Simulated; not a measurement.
# In2Tl2S4, B3LYP: a self-consistent calculation at fixed positions

Program: an electronic-structure code (development build), plane waves with its own PAW datasets. The cell is a known structure type with other elements put in, then strained and with its atoms displaced. It was generated, and needn't be a real material.

## Input

Lengths are in Å, energies in eV and positions fractional. Keys for the starting density, mixing and convergence are left out.

```yaml
crystal:
  lattice:
    - [-3.738434, 3.800518, 3.200476]
    - [3.769101, -3.821084, 3.260896]
    - [3.789597, 3.872247, -3.224729]
  atoms:
    - { symbol: In, position: [0.716523, 0.240193, 0.442026] }
    - { symbol: In, position: [0.269907, 0.791789, 0.514594] }
    - { symbol: Tl, position: [0.26641, 0.234172, 0.988749] }
    - { symbol: Tl, position: [0.770559, 0.776175, 0.035311] }
    - { symbol: S, position: [0.653367, 0.189686, 0.857409] }
    - { symbol: S, position: [0.142679, 0.332598, 0.499221] }
    - { symbol: S, position: [0.36139, 0.820813, 0.226121] }
    - { symbol: S, position: [0.767968, 0.619067, 0.48878] }
kpoints:
  mp_grid: { grid: [2, 2, 2], shift: [0, 0, 0] }
magnetization:
  spin_polarized: false
scf:
  occupations: { method: fermi_dirac }
hamiltonian:
  pseudopotentials: { kind: paw }
  xc: b3lyp
basis:
  ecutwfc: 420
```

## Result

The hybrid ran on the mesh above. Its free energy and density were then corrected to a 4×4×4 mesh, by adding the change that a BLYP run showed between the two meshes.

- Free energy: -37770.9285 eV per cell, -4721.3661 eV per atom (its zero depends on the PAW datasets)
- Valence electrons: 76
- k-points at the start of the run: 8
- Spin: not polarised

Electrons near each atom are the smooth valence density's integral over a sphere (radii in Å: In 1.40, Tl 1.40, S 1.32). The spheres may overlap, only waves up to 11 Å⁻¹ are summed, and the values aren't ionic charges.

| Atom | Electrons |
|---|---|
| In 1 | 12.01 |
| In 2 | 11.88 |
| Tl 3 | 11.23 |
| Tl 4 | 11.20 |
| S 5 | 5.40 |
| S 6 | 5.41 |
| S 7 | 5.84 |
| S 8 | 5.50 |

Long-wave Fourier components of the smooth valence density, as the integral over the cell of the density times exp(-iG·r), in electrons:

| h k l | d, Å | Re | Im |
|---|---|---|---|
| 0 0 1 | 5.421 | -5.77 | -5.62 |
| 1 -1 0 | 5.348 | -5.04 | -3.97 |
| 0 1 -1 | 4.958 | 0.44 | -1.14 |
| 0 1 0 | 4.934 | 3.93 | -1.48 |
| 1 0 0 | 4.926 | -5.26 | 1.07 |
| 1 0 -1 | 4.888 | -3.18 | 0.27 |
| 1 -1 1 | 3.836 | 28.8 | 1.76 |
| 1 -1 -1 | 3.779 | 26.1 | -1.39 |
| 1 1 -1 | 3.231 | -18.9 | 7.57 |
| 0 1 -2 | 3.038 | -14.0 | -1.37 |
| 1 0 1 | 3.034 | 1.03 | 1.60 |
| 1 -2 1 | 3.023 | 10.3 | -1.56 |
| 0 1 1 | 3.022 | 6.83 | -1.57 |
| 1 0 -2 | 3.007 | 7.55 | 1.94 |

This state isn't known to be the ground state.
